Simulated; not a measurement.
# S, PBE: a self-consistent calculation at fixed positions

Program: an electronic-structure code (development build), plane waves with its own PAW datasets. The system is an isolated atom, molecule or cluster in a periodic box.

## Input

Lengths are in Å, energies in eV and positions fractional. Keys for the starting density, mixing and convergence are left out.

```yaml
crystal:
  lattice:
    - [6.037444, 0.0, 0.0]
    - [0.0, 7.100486, 0.0]
    - [0.0, 0.0, 8.712499]
  atoms:
    - { symbol: S, position: [0.184163, 0.637459, 0.182671] }
kpoints:
  mp_grid: { grid: [1, 1, 1], shift: [0.0, 0.0, 0.0] }
magnetization:
  spin_polarized: false
scf:
  occupations: { method: fermi_dirac }
  lower_state_search: "off"
hamiltonian:
  pseudopotentials: { kind: paw }
  xc: pbe
basis:
  ecutwfc: 420
```

## Result

- Free energy: -898.3134 eV per cell, -898.3134 eV per atom (its zero depends on the PAW datasets)
- Energy extrapolated to zero smearing: -898.1225 eV per cell
- Valence electrons: 6
- k-points at the start of the run: 1
- Spin: not polarised

Electrons near each atom are the smooth valence density's integral over a sphere (radii in Å: S 1.32). The spheres may overlap, only waves up to 11 Å⁻¹ are summed, and the values aren't ionic charges.

| Atom | Electrons |
|---|---|
| S 1 | 4.70 |

Long-wave Fourier components of the smooth valence density, as its integral over the cell times exp(-iG·r), in electrons:

| h k l | d, Å | Re | Im |
|---|---|---|---|
| 0 0 1 | 8.713 | 2.21 | -4.90 |
| 0 1 0 | 7.101 | -3.31 | 3.87 |
| 1 0 0 | 6.037 | 1.93 | -4.40 |
| 0 1 1 | 5.504 | 1.95 | 4.14 |
| 0 1 -1 | 5.504 | -4.39 | -1.28 |
| 1 0 1 | 4.962 | -2.89 | -3.20 |
| 1 0 -1 | 4.962 | 4.31 | -0.04 |
| 1 1 0 | 4.599 | 1.78 | 3.69 |
| 1 -1 0 | 4.599 | -3.92 | 1.18 |
| 0 0 2 | 4.356 | -2.59 | -2.92 |
| 1 1 1 | 4.067 | 3.69 | -0.10 |
| 1 1 -1 | 4.067 | -2.37 | 2.83 |
| 1 -1 1 | 4.067 | -0.48 | 3.66 |
| 1 -1 -1 | 4.067 | -2.42 | -2.78 |

This state isn't known to be the ground state.
